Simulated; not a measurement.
# Ba2Fe4S6Ge, a composed functional: a self-consistent calculation at fixed positions

Program: an electronic-structure code (development build), plane waves with its own PAW datasets. The cell is a crystal's, with a point defect. It was generated, and needn't be a real material.

## Input

Lengths are in Å, energies in eV and positions fractional. Keys for the starting density, mixing and convergence are left out.

```yaml
crystal:
  lattice:
    - [4.464289, 5.718339, -0.146874]
    - [4.535241, -5.773888, -0.070876]
    - [0.131044, 0.035808, -5.465564]
  atoms:
    - { symbol: Ba, position: [0.683018, 0.314939, 0.757201] }
    - { symbol: Ba, position: [0.319106, 0.692261, 0.245342] }
    - { symbol: Fe, position: [0.849107, 0.854117, 0.997904] }
    - { symbol: Fe, position: [0.155818, 0.158028, 0.498856] }
    - { symbol: Fe, position: [0.148115, 0.154773, 0.005172] }
    - { symbol: Fe, position: [0.846486, 0.845368, 0.489809] }
    - { symbol: S, position: [0.584329, 0.829344, 0.758154] }
    - { symbol: S, position: [0.412321, 0.162705, 0.246227] }
    - { symbol: S, position: [0.829781, 0.58244, 0.24863] }
    - { symbol: S, position: [0.162591, 0.399611, 0.751166] }
    - { symbol: S, position: [0.11574, 0.886287, 0.738685] }
    - { symbol: S, position: [0.884491, 0.115995, 0.250754] }
    - { symbol: Ge, position: [0.962175, 0.399245, 0.338562] }
kpoints:
  mp_grid: { grid: [3, 3, 4], shift: [0.0, 0.5, 0.0] }
magnetization:
  spin_polarized: false
scf:
  occupations: { method: fermi_dirac, width: 0.0105 }
  lower_state_search: "off"
hamiltonian:
  pseudopotentials: { kind: paw }
  xc: { exchange: { b88: 0.7, pbe: 0.3 }, correlation: pbe }
total_charge: -1
basis:
  ecutwfc: 420
```

## Result

- Free energy: -39598.8689 eV per cell, -3046.0668 eV per atom (its zero depends on the PAW datasets)
- Energy extrapolated to zero smearing: -39598.8652 eV per cell
- Valence electrons: 135
- k-points at the start of the run: 19
- Spin: not polarised

Electrons near each atom are the smooth valence density's integral over a sphere (radii in Å: Ba 1.40, Fe 1.40, S 1.32, Ge 1.40). The spheres may overlap, only waves up to 11 Å⁻¹ are summed, and the values aren't ionic charges.

| Atom | Electrons |
|---|---|
| Ba 1 | 7.37 |
| Ba 2 | 7.37 |
| Fe 3 | 15.81 |
| Fe 4 | 15.97 |
| Fe 5 | 15.92 |
| Fe 6 | 15.81 |
| S 7 | 5.34 |
| S 8 | 5.37 |
| S 9 | 5.84 |
| S 10 | 5.42 |
| S 11 | 5.42 |
| S 12 | 5.78 |
| Ge 13 | 13.98 |

Long-wave Fourier components of the smooth valence density, as its integral over the cell times exp(-iG·r), in electrons:

| h k l | d, Å | Re | Im |
|---|---|---|---|
| 0 1 0 | 7.126 | 22.1 | -8.56 |
| 1 0 0 | 7.037 | 44.4 | 3.07 |
| 1 -1 0 | 5.745 | 38.4 | 5.81 |
| 0 0 1 | 5.460 | -5.88 | -11.6 |
| 1 1 0 | 4.496 | -21.1 | -9.72 |
| 1 0 1 | 4.414 | -5.54 | -10.8 |
| 0 1 1 | 4.398 | 2.19 | 10.2 |
| 0 1 -1 | 4.273 | 8.78 | -3.81 |
| 1 0 -1 | 4.221 | -6.23 | 8.98 |
| 1 -1 1 | 3.985 | 8.43 | 6.93 |
| 1 -1 -1 | 3.931 | 1.92 | -9.07 |
| 0 2 0 | 3.563 | -20.3 | 11.3 |
| 1 1 1 | 3.556 | -1.71 | 10.4 |
| 1 -2 0 | 3.540 | 40.1 | -7.57 |

This state isn't known to be the ground state.
